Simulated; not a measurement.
# IrF6Sr2, PBE: a self-consistent calculation at fixed positions

Program: an electronic-structure code (development build), plane waves with its own PAW datasets. The cell is a known structure type with other elements put in, then strained and with its atoms displaced. It was generated, and needn't be a real material.

## Input

Lengths are in Å, energies in eV and positions fractional. Keys for the starting density, mixing and convergence are left out.

```yaml
crystal:
  lattice:
    - [2.864889, 4.906452, 0.017737]
    - [-2.837257, 4.890499, 0.017174]
    - [0.000439, 0.015706, 4.432672]
  atoms:
    - { symbol: Ir, position: [0.995757, 0.000337, 0.004526] }
    - { symbol: F, position: [0.319448, 0.844523, 0.224971] }
    - { symbol: F, position: [0.831769, 0.328855, 0.241195] }
    - { symbol: F, position: [0.848062, 0.834249, 0.231041] }
    - { symbol: F, position: [0.169748, 0.158464, 0.781472] }
    - { symbol: F, position: [0.161289, 0.685643, 0.767914] }
    - { symbol: F, position: [0.671502, 0.163669, 0.740069] }
    - { symbol: Sr, position: [0.327084, 0.328186, 0.294394] }
    - { symbol: Sr, position: [0.66441, 0.676931, 0.706104] }
kpoints:
  mp_grid: { grid: [4, 4, 4], shift: [0.0, 0.5, 0.5] }
magnetization:
  spin_polarized: false
scf:
  occupations: { method: fermi_dirac }
  lower_state_search: "off"
hamiltonian:
  pseudopotentials: { kind: paw }
  xc: pbe
basis:
  ecutwfc: 420
```

## Result

- Free energy: -23877.0840 eV per cell, -2653.0093 eV per atom (its zero depends on the PAW datasets)
- Energy extrapolated to zero smearing: -23877.0212 eV per cell
- Valence electrons: 79
- k-points at the start of the run: 32
- Spin: not polarised

Electrons near each atom are the smooth valence density's integral over a sphere (radii in Å: Ir 1.40, F 0.96, Sr 1.40). The spheres may overlap, only waves up to 11 Å⁻¹ are summed, and the values aren't ionic charges.

| Atom | Electrons |
|---|---|
| Ir 1 | 17.38 |
| F 2 | 6.80 |
| F 3 | 6.77 |
| F 4 | 6.84 |
| F 5 | 6.79 |
| F 6 | 6.80 |
| F 7 | 6.75 |
| Sr 8 | 7.97 |
| Sr 9 | 7.97 |

Long-wave Fourier components of the smooth valence density, as its integral over the cell times exp(-iG·r), in electrons:

| h k l | d, Å | Re | Im |
|---|---|---|---|
| 1 0 0 | 4.940 | 14.4 | -0.19 |
| 0 1 0 | 4.916 | 15.3 | 0.27 |
| 1 1 0 | 4.898 | 13.9 | 0.29 |
| 0 0 1 | 4.433 | 13.0 | -0.39 |
| 1 0 1 | 3.305 | 14.0 | -2.71 |
| 1 1 1 | 3.298 | 11.2 | -1.22 |
| 0 1 1 | 3.298 | 13.1 | 1.26 |
| 1 0 -1 | 3.293 | 12.6 | -0.25 |
| 0 1 -1 | 3.286 | 12.6 | 0.67 |
| 1 1 -1 | 3.275 | 13.2 | -0.62 |
| 1 -1 0 | 2.851 | 7.58 | -1.47 |
| 2 1 0 | 2.841 | 7.55 | 1.41 |
| 1 2 0 | 2.827 | 7.52 | 0.75 |
| 2 0 0 | 2.470 | -10.3 | 0.17 |

This state isn't known to be the ground state.
